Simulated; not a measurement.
# AuORb3, HSE06 with spin-orbit coupling: a self-consistent calculation at fixed positions

Program: an electronic-structure code (development build), plane waves with its own PAW datasets. The cell is a known structure type with other elements put in, at an estimated volume. It was generated, and needn't be a real material.

## Input

Lengths are in Å, energies in eV and positions fractional. Keys for the starting density, mixing and convergence are left out.

```yaml
crystal:
  lattice:
    - [5.460915, 0.0, 0.0]
    - [0.0, 5.460915, 0.0]
    - [0.0, 0.0, 5.460915]
  atoms:
    - { symbol: Au, position: [0.0, 0.0, 0.0] }
    - { symbol: O, position: [0.5, 0.5, 0.5] }
    - { symbol: Rb, position: [0.5, 0.5, 0.0] }
    - { symbol: Rb, position: [0.0, 0.5, 0.5] }
    - { symbol: Rb, position: [0.5, 0.0, 0.5] }
kpoints:
  mp_grid: { grid: [2, 2, 2], shift: [0, 0, 0] }
magnetization:
  noncollinear: true
  spin_orbit: true
scf:
  occupations: { method: methfessel_paxton, width: 0.0106 }
hamiltonian:
  pseudopotentials: { kind: paw_fr }
  xc: hse06
basis:
  ecutwfc: 420
```

## Result

The hybrid ran on the mesh above. Its free energy and density were then corrected to a 4×4×4 mesh, by adding the change that a PBE run showed between the two meshes.

- Free energy: -23540.2894 eV per cell, -4708.0579 eV per atom (its zero depends on the PAW datasets)
- Valence electrons: 52
- k-points at the start of the run: 4
- Spin: spinor wavefunctions, with every site's spin moment under 0.01 μB

Electrons near each atom are the smooth valence density's integral over a sphere (radii in Å: Au 1.40, O 0.95, Rb 1.40). The spheres may overlap, only waves up to 11 Å⁻¹ are summed, and the values aren't ionic charges.

| Atom | Electrons |
|---|---|
| Au 1 | 17.79 |
| O 2 | 5.59 |
| Rb 3 | 7.50 |
| Rb 4 | 7.50 |
| Rb 5 | 7.50 |

Long-wave Fourier components of the smooth valence density, as its integral over the cell times exp(-iG·r), in electrons:

| h k l | d, Å | Re | Im |
|---|---|---|---|
| 0 0 1 | 5.461 | 3.53 | 0.00 |
| 0 1 0 | 5.461 | 3.53 | 0.00 |
| 1 0 0 | 5.461 | 3.53 | 0.00 |
| 0 1 1 | 3.861 | 14.2 | 0.00 |
| 0 1 -1 | 3.861 | 14.2 | 0.00 |
| 1 0 1 | 3.861 | 14.2 | 0.00 |
| 1 0 -1 | 3.861 | 14.2 | 0.00 |
| 1 1 0 | 3.861 | 14.2 | 0.00 |
| 1 -1 0 | 3.861 | 14.2 | 0.00 |
| 1 1 1 | 3.153 | 20.9 | 0.00 |
| 1 1 -1 | 3.153 | 20.9 | 0.00 |
| 1 -1 1 | 3.153 | 20.9 | 0.00 |
| 1 -1 -1 | 3.153 | 20.9 | 0.00 |
| 0 0 2 | 2.731 | 26.0 | 0.00 |

This state isn't known to be the ground state.
